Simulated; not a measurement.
# H8Ba4, a composed functional: a self-consistent calculation at fixed positions

Program: an electronic-structure code (development build), plane waves with its own PAW datasets. The cell is a slab in vacuum. It was generated, and needn't be a real material.

## Input

Lengths are in Å, energies in eV and positions fractional. Keys for the starting density, mixing and convergence are left out.

```yaml
crystal:
  lattice:
    - [4.078093, 0.0, 0.0]
    - [-0.222269, 7.88878, 0.0]
    - [0.0, 0.0, 18.727623]
  atoms:
    - { symbol: H, position: [0.271598, 0.147579, 0.051449] }
    - { symbol: H, position: [0.726532, 0.667544, 0.202479] }
    - { symbol: H, position: [0.241429, 0.355323, 0.23092] }
    - { symbol: H, position: [0.749241, 0.829993, 0.020743] }
    - { symbol: Ba, position: [0.24579, 0.909289, 0.118225] }
    - { symbol: Ba, position: [0.733094, 0.4046, 0.120244] }
    - { symbol: Ba, position: [0.231287, 0.589753, 0.299008] }
    - { symbol: Ba, position: [0.708725, 0.119745, 0.29064] }
    - { symbol: H, position: [0.223559, 0.897467, 0.267578] }
    - { symbol: H, position: [0.712543, 0.429887, 0.345819] }
    - { symbol: H, position: [0.274294, 0.579224, 0.087011] }
    - { symbol: H, position: [0.750047, 0.087233, 0.161279] }
kpoints:
  mp_grid: { grid: [5, 3, 1], shift: [0.5, 0.0, 0.0] }
magnetization:
  spin_polarized: false
scf:
  occupations: { method: cold, width: 0.0179 }
  lower_state_search: "off"
hamiltonian:
  pseudopotentials: { kind: paw }
  xc:
    exchange: { pbe: { weight: 1.0, kappa: 0.513, mu: 0.1708 } }
    correlation: pbe
basis:
  ecutwfc: 420
```

## Result

- Free energy: -23704.5442 eV per cell, -1975.3787 eV per atom (its zero depends on the PAW datasets)
- Energy extrapolated to zero smearing: -23704.5442 eV per cell
- Valence electrons: 48
- k-points at the start of the run: 8
- Spin: not polarised

Electrons near each atom are the smooth valence density's integral over a sphere (radii in Å: H 0.66, Ba 1.40). The spheres may overlap, only waves up to 11 Å⁻¹ are summed, and the values aren't ionic charges.

| Atom | Electrons |
|---|---|
| H 1 | 0.60 |
| H 2 | 0.59 |
| H 3 | 0.63 |
| H 4 | 0.53 |
| Ba 5 | 7.38 |
| Ba 6 | 7.35 |
| Ba 7 | 7.40 |
| Ba 8 | 7.35 |
| H 9 | 0.62 |
| H 10 | 0.63 |
| H 11 | 0.61 |
| H 12 | 0.64 |

Long-wave Fourier components of the smooth valence density, as its integral over the cell times exp(-iG·r), in electrons:

| h k l | d, Å | Re | Im |
|---|---|---|---|
| 0 0 1 | 18.728 | 12.1 | -37.2 |
| 0 0 2 | 9.364 | -14.7 | -10.6 |
| 0 1 0 | 7.889 | -0.98 | -1.10 |
| 0 1 1 | 7.270 | 0.45 | 2.01 |
| 0 1 -1 | 7.270 | 3.27 | -0.72 |
| 0 0 3 | 6.242 | 2.32 | -1.63 |
| 0 1 2 | 6.033 | 1.65 | -0.43 |
| 0 1 -2 | 6.033 | 1.03 | 3.35 |
| 0 1 3 | 4.895 | -0.49 | 0.27 |
| 0 1 -3 | 4.895 | -1.58 | -0.07 |
| 0 0 4 | 4.682 | -5.50 | -13.9 |
| 1 0 0 | 4.077 | -1.60 | -0.29 |
| 0 1 4 | 4.026 | 1.46 | 1.10 |
| 0 1 -4 | 4.026 | 2.02 | -0.57 |

This state isn't known to be the ground state.
